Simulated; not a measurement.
# Cs2HCl6, PBE with spin-orbit coupling: a self-consistent calculation at fixed positions

Program: an electronic-structure code (development build), plane waves with its own PAW datasets. The cell is a known structure type with other elements put in, at an estimated volume. It was generated, and needn't be a real material.

## Input

Lengths are in Å, energies in eV and positions fractional. Keys for the starting density, mixing and convergence are left out.

```yaml
crystal:
  lattice:
    - [0.0, 5.052112, 5.052112]
    - [5.052112, 0.0, 5.052112]
    - [5.052112, 5.052112, 0.0]
  atoms:
    - { symbol: Cs, position: [0.25, 0.25, 0.25] }
    - { symbol: Cs, position: [0.75, 0.75, 0.75] }
    - { symbol: H, position: [0.0, 0.0, 0.0] }
    - { symbol: Cl, position: [0.76, 0.24, 0.24] }
    - { symbol: Cl, position: [0.24, 0.76, 0.24] }
    - { symbol: Cl, position: [0.24, 0.76, 0.76] }
    - { symbol: Cl, position: [0.76, 0.24, 0.76] }
    - { symbol: Cl, position: [0.24, 0.24, 0.76] }
    - { symbol: Cl, position: [0.76, 0.76, 0.24] }
kpoints:
  mp_grid: { grid: [3, 3, 3], shift: [0.0, 0.0, 0.0] }
magnetization:
  noncollinear: true
  spin_orbit: true
scf:
  occupations: { method: fermi_dirac }
hamiltonian:
  pseudopotentials: { kind: paw_fr }
  xc: pbe
basis:
  ecutwfc: 420
```

## Result

- Free energy: -17847.1253 eV per cell, -1983.0139 eV per atom (its zero depends on the PAW datasets)
- Energy extrapolated to zero smearing: -17846.8724 eV per cell
- Valence electrons: 61
- k-points at the start of the run: 4
- Spin: spinor wavefunctions, with every site's spin moment under 0.01 μB

Electrons near each atom are the smooth valence density's integral over a sphere (radii in Å: Cs 1.40, H 0.66, Cl 1.28). The spheres may overlap, only waves up to 11 Å⁻¹ are summed, and the values aren't ionic charges.

| Atom | Electrons |
|---|---|
| Cs 1 | 6.69 |
| Cs 2 | 6.69 |
| H 3 | 0.31 |
| Cl 4 | 5.99 |
| Cl 5 | 5.99 |
| Cl 6 | 5.99 |
| Cl 7 | 5.99 |
| Cl 8 | 5.99 |
| Cl 9 | 5.99 |

Long-wave Fourier components of the smooth valence density, as its integral over the cell times exp(-iG·r), in electrons:

| h k l | d, Å | Re | Im |
|---|---|---|---|
| 0 0 1 | 5.834 | 2.96 | 0.00 |
| 0 1 0 | 5.834 | 2.96 | 0.00 |
| 1 0 0 | 5.834 | 2.96 | 0.00 |
| 1 1 1 | 5.834 | 2.96 | 0.00 |
| 0 1 1 | 5.052 | 0.10 | 0.00 |
| 1 0 1 | 5.052 | 0.10 | 0.00 |
| 1 1 0 | 5.052 | 0.10 | 0.00 |
| 0 1 -1 | 3.572 | 0.17 | 0.00 |
| 1 0 -1 | 3.572 | 0.17 | 0.00 |
| 1 1 2 | 3.572 | 0.17 | 0.00 |
| 1 2 1 | 3.572 | 0.17 | 0.00 |
| 1 -1 0 | 3.572 | 0.17 | 0.00 |
| 2 1 1 | 3.572 | 0.17 | 0.00 |
| 0 0 2 | 2.917 | -25.0 | 0.00 |

A later search on this cell and these settings reached a state 7.7 meV per atom lower, so the state above isn't the ground state.
